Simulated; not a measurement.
# B2N3Ce3Ni2, PBE: a self-consistent calculation at fixed positions

Program: an electronic-structure code (development build), plane waves with its own PAW datasets. The cell is a crystal's, with a point defect. It was generated, and needn't be a real material.

## Input

Lengths are in Å, energies in eV and positions fractional. Keys for the starting density, mixing and convergence are left out.

```yaml
crystal:
  lattice:
    - [-0.004159, 3.57855, 7.6e-05]
    - [3.562202, -0.004159, -0.007386]
    - [1.799934, 1.786981, -10.089946]
  atoms:
    - { symbol: B, position: [0.178083, 0.202514, 0.609524] }
    - { symbol: "N", position: [0.790632, 0.824361, 0.393151] }
    - { symbol: "N", position: [0.131727, 0.119024, 0.769553] }
    - { symbol: B, position: [0.864916, 0.88751, 0.229248] }
    - { symbol: Ce, position: [0.398412, 0.376661, 0.252433] }
    - { symbol: Ce, position: [0.61672, 0.650337, 0.747146] }
    - { symbol: "N", position: [0.511865, 0.532809, 0.990272] }
    - { symbol: Ce, position: [0.976639, 0.006681, 0.988516] }
    - { symbol: Ni, position: [0.27444, 0.725977, 0.506183] }
    - { symbol: Ni, position: [0.773017, 0.249976, 0.493058] }
kpoints:
  mp_grid: { grid: [5, 5, 2], shift: [0.5, 0.5, 0.0] }
magnetization:
  spin_polarized: false
scf:
  occupations: { method: fermi_dirac }
  lower_state_search: "off"
hamiltonian:
  pseudopotentials: { kind: paw }
  xc: pbe
basis:
  ecutwfc: 420
```

## Result

- Free energy: -32876.6141 eV per cell, -3287.6614 eV per atom (its zero depends on the PAW datasets)
- Energy extrapolated to zero smearing: -32876.4392 eV per cell
- Valence electrons: 93
- k-points at the start of the run: 26
- Spin: not polarised

Electrons near each atom are the smooth valence density's integral over a sphere (radii in Å: B 1.15, N 1.02, Ce 1.40, Ni 1.38). The spheres may overlap, only waves up to 11 Å⁻¹ are summed, and the values aren't ionic charges.

| Atom | Electrons |
|---|---|
| B 1 | 3.21 |
| N 2 | 4.87 |
| N 3 | 5.01 |
| B 4 | 3.14 |
| Ce 5 | 9.57 |
| Ce 6 | 9.51 |
| N 7 | 4.79 |
| Ce 8 | 9.59 |
| Ni 9 | 18.18 |
| Ni 10 | 18.18 |

Long-wave Fourier components of the smooth valence density, as its integral over the cell times exp(-iG·r), in electrons:

| h k l | d, Å | Re | Im |
|---|---|---|---|
| 0 0 1 | 10.086 | -24.5 | 1.77 |
| 0 0 2 | 5.043 | 23.1 | 4.10 |
| 1 0 0 | 3.524 | -1.76 | 2.23 |
| 1 0 1 | 3.523 | 2.45 | 0.97 |
| 0 1 1 | 3.510 | 0.00 | 0.73 |
| 0 1 0 | 3.505 | -1.39 | 1.31 |
| 0 0 3 | 3.362 | -18.7 | -1.89 |
| 1 0 -1 | 3.159 | -0.62 | -2.25 |
| 1 0 2 | 3.159 | 0.16 | 3.62 |
| 0 1 2 | 3.153 | 1.55 | 3.44 |
| 0 1 -1 | 3.142 | 5.08 | -2.17 |
| 1 0 -2 | 2.677 | 8.51 | 1.28 |
| 1 0 3 | 2.677 | 7.86 | 0.06 |
| 0 1 3 | 2.676 | 4.69 | -0.93 |

This state isn't known to be the ground state.
